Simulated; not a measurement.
# SrFeO2, HSE06: a self-consistent calculation at fixed positions

Program: an electronic-structure code (development build), plane waves with its own PAW datasets. The cell is strained, with displaced atoms. It was generated, and needn't be a real material.

## Input

Lengths are in Å, energies in eV and positions fractional. Keys for the starting density, mixing and convergence are left out.

```yaml
crystal:
  lattice:
    - [3.936979, -0.000296, -0.021061]
    - [-0.000296, 3.947465, 0.002007]
    - [-0.018337, 0.001748, 3.411741]
  atoms:
    - { symbol: Sr, position: [0.516328, 0.502928, 0.510774], spin: 0.0 }
    - { symbol: Fe, position: [0.996879, 0.991259, 0.985014], spin: 4.0 }
    - { symbol: O, position: [0.514685, 0.992217, 0.994506], spin: 0.0 }
    - { symbol: O, position: [0.007053, 0.512092, 0.003009], spin: 0.0 }
kpoints:
  mp_grid: { grid: [5, 5, 5], shift: [0, 0, 0] }
magnetization:
  spin_polarized: true
scf:
  occupations: { method: fermi_dirac, width: 0.0996 }
hamiltonian:
  pseudopotentials: { kind: paw }
  xc: hse06
basis:
  ecutwfc: 420
```

## Result

- Free energy: -9163.7741 eV per cell, -2290.9435 eV per atom (its zero depends on the PAW datasets)
- Energy extrapolated to zero smearing: -9163.7739 eV per cell
- Valence electrons: 38
- k-points at the start of the run: 63
- Spin: collinear
- Total spin moment of the cell: about 4.0 μB

Electrons near each atom are the smooth valence density's integral over a sphere (radii in Å: Sr 1.40, Fe 1.40, O 0.95). The spheres may overlap, only waves up to 11 Å⁻¹ are summed, and the values aren't ionic charges. The spin moments are the program's own, from other spheres that don't overlap.

| Atom | Electrons | Spin moment, μB |
|---|---|---|
| Sr 1 | 8.14 | -0.01 |
| Fe 2 | 15.91 | 3.36 |
| O 3 | 5.77 | 0.16 |
| O 4 | 5.77 | 0.16 |

Long-wave Fourier components of the smooth valence density, as its integral over the cell times exp(-iG·r), in electrons:

| h k l | d, Å | Re | Im |
|---|---|---|---|
| 0 1 0 | 3.947 | 6.62 | 1.48 |
| 1 0 0 | 3.937 | 6.68 | 1.14 |
| 0 0 1 | 3.412 | 16.4 | 1.57 |
| 1 -1 0 | 2.788 | 6.44 | -0.27 |
| 1 1 0 | 2.787 | 6.39 | 1.04 |
| 1 0 -1 | 2.592 | 14.1 | -0.49 |
| 0 1 1 | 2.583 | 13.9 | 1.93 |
| 0 1 -1 | 2.580 | 14.1 | 0.07 |
| 1 0 1 | 2.565 | 13.9 | 0.50 |
| 1 -1 -1 | 2.167 | -0.55 | -0.69 |
| 1 1 -1 | 2.166 | -0.49 | 0.58 |
| 1 1 1 | 2.151 | -0.53 | 2.51 |
| 1 -1 1 | 2.150 | -0.44 | 1.26 |
| 0 2 0 | 1.974 | 16.5 | 0.68 |

This state isn't known to be the ground state. A hybrid can settle in a wrong state on a partly filled d or f shell, so these values are doubtful.
